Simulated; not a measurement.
# Sb2Eu2Mn2F2, PBE: a self-consistent calculation at fixed positions

Program: an electronic-structure code (development build), plane waves with its own PAW datasets. The cell is strained, with displaced atoms. It was generated, and needn't be a real material.

## Input

Lengths are in Å, energies in eV and positions fractional. Keys for the starting density, mixing and convergence are left out.

```yaml
crystal:
  lattice:
    - [4.328674, -0.000233, -0.025548]
    - [-0.000233, 4.387889, 0.015039]
    - [-0.055904, 0.032908, 9.490293]
  atoms:
    - { symbol: Sb, position: [2.2e-05, 0.510111, 0.322612] }
    - { symbol: Sb, position: [0.502523, 0.989676, 0.679214] }
    - { symbol: Eu, position: [0.509789, 0.997609, 0.132645] }
    - { symbol: Eu, position: [0.996853, 0.501786, 0.861587] }
    - { symbol: Mn, position: [0.004549, 0.983716, 0.498369] }
    - { symbol: Mn, position: [0.51228, 0.484324, 0.499202] }
    - { symbol: F, position: [0.49057, 0.503323, 0.003047] }
    - { symbol: F, position: [0.997809, 0.994635, 0.99434] }
kpoints:
  mp_grid: { grid: [4, 4, 2], shift: [0.5, 0.0, 0.0] }
magnetization:
  spin_polarized: false
scf:
  occupations: { method: fermi_dirac }
  lower_state_search: "off"
hamiltonian:
  pseudopotentials: { kind: paw }
  xc: pbe
basis:
  ecutwfc: 420
```

## Result

- Free energy: -39907.6707 eV per cell, -4988.4588 eV per atom (its zero depends on the PAW datasets)
- Energy extrapolated to zero smearing: -39906.6184 eV per cell
- Valence electrons: 108
- k-points at the start of the run: 16
- Spin: not polarised

Electrons near each atom are the smooth valence density's integral over a sphere (radii in Å: Sb 1.40, Eu 1.40, Mn 1.40, F 0.96). The spheres may overlap, only waves up to 11 Å⁻¹ are summed, and the values aren't ionic charges.

| Atom | Electrons |
|---|---|
| Sb 1 | 13.18 |
| Sb 2 | 13.16 |
| Eu 3 | 14.66 |
| Eu 4 | 14.66 |
| Mn 5 | 14.16 |
| Mn 6 | 14.16 |
| F 7 | 6.70 |
| F 8 | 6.70 |

Long-wave Fourier components of the smooth valence density, as its integral over the cell times exp(-iG·r), in electrons:

| h k l | d, Å | Re | Im |
|---|---|---|---|
| 0 0 1 | 9.490 | -6.73 | 0.34 |
| 0 0 2 | 4.745 | 20.0 | 0.64 |
| 0 1 0 | 4.388 | -0.01 | 2.21 |
| 1 0 0 | 4.328 | 0.07 | 1.52 |
| 0 1 1 | 3.993 | 0.45 | 1.86 |
| 0 1 -1 | 3.972 | 0.43 | -2.06 |
| 1 0 -1 | 3.956 | -0.64 | 1.17 |
| 1 0 1 | 3.921 | -0.25 | -1.75 |
| 0 1 2 | 3.233 | 0.56 | -34.7 |
| 1 0 -2 | 3.217 | -1.06 | -35.5 |
| 0 1 -2 | 3.211 | 0.54 | 33.7 |
| 1 0 2 | 3.179 | -0.02 | 35.3 |
| 0 0 3 | 3.163 | -8.95 | -1.45 |
| 1 -1 0 | 3.082 | -5.97 | -2.29 |

This state isn't known to be the ground state.
